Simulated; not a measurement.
# Tm2Si4Ru4, a composed functional: a self-consistent calculation at fixed positions

Program: an electronic-structure code (development build), plane waves with its own PAW datasets. The cell is strained, with displaced atoms. It was generated, and needn't be a real material.

## Input

Lengths are in Å, energies in eV and positions fractional. Keys for the starting density, mixing and convergence are left out.

```yaml
crystal:
  lattice:
    - [-2.113586, 2.070879, 4.74582]
    - [4.178095, 0.008011, -0.024976]
    - [2.129607, 6.204066, -4.735061]
  atoms:
    - { symbol: Tm, position: [0.026168, 0.986617, 0.00748] }
    - { symbol: Tm, position: [0.487686, 0.914858, 0.531583] }
    - { symbol: Si, position: [0.038129, 0.315748, 0.290254] }
    - { symbol: Si, position: [0.584469, 0.452035, 0.795408] }
    - { symbol: Si, position: [0.462246, 0.63085, 0.196326] }
    - { symbol: Si, position: [0.909955, 0.589576, 0.723537] }
    - { symbol: Ru, position: [0.153243, 0.181047, 0.658263] }
    - { symbol: Ru, position: [0.619325, 0.277008, 0.11976] }
    - { symbol: Ru, position: [0.369533, 0.698289, 0.888124] }
    - { symbol: Ru, position: [0.902215, 0.809535, 0.386354] }
kpoints:
  mp_grid: { grid: [4, 5, 3], shift: [0.5, 0.5, 0.5] }
magnetization:
  spin_polarized: false
scf:
  occupations: { method: gaussian, width: 0.1536 }
  lower_state_search: "off"
hamiltonian:
  pseudopotentials: { kind: paw }
  xc: { exchange: { b88: 0.52, slater: 0.48 }, correlation: lyp }
basis:
  ecutwfc: 420
```

## Result

- Free energy: -51227.1680 eV per cell, -5122.7168 eV per atom (its zero depends on the PAW datasets)
- Energy extrapolated to zero smearing: -51226.9730 eV per cell
- Valence electrons: 126
- k-points at the start of the run: 30
- Spin: not polarised

Electrons near each atom are the smooth valence density's integral over a sphere (radii in Å: Tm 1.40, Si 1.40, Ru 1.40). The spheres may overlap, only waves up to 11 Å⁻¹ are summed, and the values aren't ionic charges.

| Atom | Electrons |
|---|---|
| Tm 1 | 21.00 |
| Tm 2 | 21.01 |
| Si 3 | 4.46 |
| Si 4 | 4.55 |
| Si 5 | 4.03 |
| Si 6 | 4.18 |
| Ru 7 | 15.39 |
| Ru 8 | 15.51 |
| Ru 9 | 15.54 |
| Ru 10 | 15.58 |

Long-wave Fourier components of the smooth valence density, as the integral over the cell of the density times exp(-iG·r), in electrons:

| h k l | d, Å | Re | Im |
|---|---|---|---|
| 0 0 1 | 7.574 | 3.88 | 5.50 |
| 1 0 0 | 5.023 | -0.59 | -7.11 |
| 1 0 -1 | 4.730 | -12.7 | 2.49 |
| 1 -1 -1 | 3.839 | 25.9 | -7.69 |
| 0 1 0 | 3.805 | 31.1 | 10.5 |
| 1 0 1 | 3.795 | 30.8 | -6.45 |
| 0 0 2 | 3.787 | 27.2 | -7.63 |
| 1 -1 0 | 3.662 | 11.4 | 0.00 |
| 0 1 1 | 3.658 | -9.29 | -8.06 |
| 1 0 -2 | 3.438 | -2.08 | -10.5 |
| 1 -1 -2 | 3.228 | 5.32 | -2.39 |
| 0 1 -1 | 3.190 | -5.55 | -9.66 |
| 0 1 2 | 2.946 | -1.66 | 6.05 |
| 1 -1 1 | 2.934 | -2.70 | -7.21 |

This state isn't known to be the ground state. Spin polarisation was switched off, and a magnetic state may lie much lower.
